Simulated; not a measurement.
# HfSi5Ni9, r2SCAN: a self-consistent calculation at fixed positions

Program: an electronic-structure code (development build), plane waves with its own PAW datasets. The system is an isolated atom, molecule or cluster in a periodic box.

## Input

Lengths are in Å, energies in eV and positions fractional. Keys for the starting density, mixing and convergence are left out.

```yaml
crystal:
  lattice:
    - [16.32661, 0.0, 0.0]
    - [0.0, 16.116487, 0.0]
    - [0.0, 0.0, 12.25456]
  atoms:
    - { symbol: Hf, position: [0.476274025, 0.550342377, 0.342384508] }
    - { symbol: Si, position: [0.485277491, 0.373044466, 0.359699168] }
    - { symbol: Ni, position: [0.424294713, 0.41879529, 0.505801306] }
    - { symbol: Si, position: [0.328588806, 0.517018451, 0.477405329] }
    - { symbol: Ni, position: [0.583813458, 0.425780604, 0.466843658] }
    - { symbol: Ni, position: [0.422390514, 0.573653786, 0.583296046] }
    - { symbol: Si, position: [0.487640895, 0.684584404, 0.510694234] }
    - { symbol: Si, position: [0.650633916, 0.537674785, 0.390650874] }
    - { symbol: Ni, position: [0.582638791, 0.584355686, 0.541280086] }
    - { symbol: Si, position: [0.517819406, 0.472158764, 0.621787689] }
    - { symbol: Ni, position: [0.427753149, 0.733213573, 0.657615492] }
    - { symbol: Ni, position: [0.256989761, 0.408667067, 0.551806896] }
    - { symbol: Ni, position: [0.584382135, 0.739659667, 0.616038436] }
    - { symbol: Ni, position: [0.743010239, 0.437405576, 0.422851682] }
    - { symbol: Ni, position: [0.4188374, 0.260340333, 0.430400278] }
kpoints:
  mp_grid: { grid: [1, 1, 1], shift: [0.0, 0.0, 0.0] }
magnetization:
  spin_polarized: false
scf:
  occupations: { method: fermi_dirac }
  lower_state_search: "off"
hamiltonian:
  pseudopotentials: { kind: paw }
  xc: r2scan
basis:
  ecutwfc: 500
```

## Result

- Free energy: -71511.9455 eV per cell, -4767.4630 eV per atom (its zero depends on the PAW datasets)
- Energy extrapolated to zero smearing: -71511.5473 eV per cell
- Valence electrons: 208
- k-points at the start of the run: 1
- Spin: not polarised

Electrons near each atom are the smooth valence density's integral over a sphere (radii in Å: Hf 1.40, Si 1.40, Ni 1.38). The spheres may overlap, only waves up to 11 Å⁻¹ are summed, and the values aren't ionic charges.

| Atom | Electrons |
|---|---|
| Hf 1 | 23.63 |
| Si 2 | 3.41 |
| Ni 3 | 17.87 |
| Si 4 | 3.34 |
| Ni 5 | 17.74 |
| Ni 6 | 17.79 |
| Si 7 | 3.58 |
| Si 8 | 3.29 |
| Ni 9 | 17.74 |
| Si 10 | 3.35 |
| Ni 11 | 17.28 |
| Ni 12 | 17.13 |
| Ni 13 | 17.26 |
| Ni 14 | 17.20 |
| Ni 15 | 17.14 |

Long-wave Fourier components of the smooth valence density, as its integral over the cell times exp(-iG·r), in electrons:

| h k l | d, Å | Re | Im |
|---|---|---|---|
| 1 0 0 | 16.327 | -152 | -10.4 |
| 0 1 0 | 16.116 | -138 | 10.8 |
| 0 0 1 | 12.255 | -168 | 2.82 |
| 1 1 0 | 11.470 | 82.1 | -21.2 |
| 1 -1 0 | 11.470 | 107 | 25.4 |
| 1 0 1 | 9.801 | 131 | 4.01 |
| 1 0 -1 | 9.801 | 106 | 11.4 |
| 0 1 1 | 9.755 | 78.6 | 16.0 |
| 0 1 -1 | 9.755 | 150 | -11.2 |
| 1 1 1 | 8.374 | -45.1 | -4.10 |
| 1 1 -1 | 8.374 | -79.4 | 21.8 |
| 1 -1 1 | 8.374 | -134 | -19.6 |
| 1 -1 -1 | 8.374 | -44.7 | -3.74 |
| 2 0 0 | 8.163 | 60.9 | 18.6 |

This state isn't known to be the ground state.
